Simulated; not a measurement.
# As4Mn8, PBE: a self-consistent calculation at fixed positions

Program: an electronic-structure code (development build), plane waves with its own PAW datasets. The cell is a known structure type with other elements put in, then strained and with its atoms displaced. It was generated, and needn't be a real material.

## Input

Lengths are in Å, energies in eV and positions fractional. Keys for the starting density, mixing and convergence are left out.

```yaml
crystal:
  lattice:
    - [10.157096, -0.00579, 0.039214]
    - [-0.003195, 5.607309, -0.030087]
    - [0.011479, -0.015962, 2.950004]
  atoms:
    - { symbol: As, position: [0.106635, 0.400777, 0.225646] }
    - { symbol: As, position: [0.888474, 0.606319, 0.737561] }
    - { symbol: As, position: [0.609101, 0.09872, 0.747668] }
    - { symbol: As, position: [0.392815, 0.892089, 0.251933] }
    - { symbol: Mn, position: [0.062444, 0.826999, 0.245481] }
    - { symbol: Mn, position: [0.927419, 0.165177, 0.748624] }
    - { symbol: Mn, position: [0.565352, 0.676462, 0.74905] }
    - { symbol: Mn, position: [0.430873, 0.336213, 0.233647] }
    - { symbol: Mn, position: [0.713448, 0.352051, 0.24681] }
    - { symbol: Mn, position: [0.289031, 0.654912, 0.757529] }
    - { symbol: Mn, position: [0.210195, 0.145908, 0.768496] }
    - { symbol: Mn, position: [0.788233, 0.851625, 0.260464] }
kpoints:
  mp_grid: { grid: [2, 3, 6], shift: [0.0, 0.0, 0.0] }
magnetization:
  spin_polarized: false
scf:
  occupations: { method: fermi_dirac }
  lower_state_search: "off"
hamiltonian:
  pseudopotentials: { kind: paw }
  xc: pbe
basis:
  ecutwfc: 420
```

## Result

- Free energy: -50612.3844 eV per cell, -4217.6987 eV per atom (its zero depends on the PAW datasets)
- Energy extrapolated to zero smearing: -50612.1603 eV per cell
- Valence electrons: 180
- k-points at the start of the run: 20
- Spin: not polarised

Electrons near each atom are the smooth valence density's integral over a sphere (radii in Å: As 1.40, Mn 1.40). The spheres may overlap, only waves up to 11 Å⁻¹ are summed, and the values aren't ionic charges.

| Atom | Electrons |
|---|---|
| As 1 | 14.44 |
| As 2 | 14.52 |
| As 3 | 14.45 |
| As 4 | 14.53 |
| Mn 5 | 14.49 |
| Mn 6 | 14.45 |
| Mn 7 | 14.52 |
| Mn 8 | 14.41 |
| Mn 9 | 14.73 |
| Mn 10 | 14.82 |
| Mn 11 | 14.71 |
| Mn 12 | 14.85 |

Long-wave Fourier components of the smooth valence density, as its integral over the cell times exp(-iG·r), in electrons:

| h k l | d, Å | Re | Im |
|---|---|---|---|
| 1 0 0 | 10.157 | 0.08 | 1.09 |
| 0 1 0 | 5.607 | 0.69 | 2.38 |
| 2 0 0 | 5.078 | -1.27 | 1.74 |
| 1 -1 0 | 4.911 | -1.59 | 1.43 |
| 1 1 0 | 4.907 | -0.79 | 0.23 |
| 2 -1 0 | 3.766 | 13.7 | -1.83 |
| 2 1 0 | 3.762 | -14.0 | 1.10 |
| 3 0 0 | 3.386 | -0.86 | -0.82 |
| 0 0 1 | 2.950 | 2.91 | 0.08 |
| 3 -1 0 | 2.900 | 4.51 | 1.73 |
| 3 1 0 | 2.897 | 3.66 | 3.58 |
| 1 0 1 | 2.839 | -1.70 | -4.63 |
| 1 0 -1 | 2.827 | 1.80 | -3.54 |
| 0 2 0 | 2.804 | -22.9 | 0.61 |

This state isn't known to be the ground state.
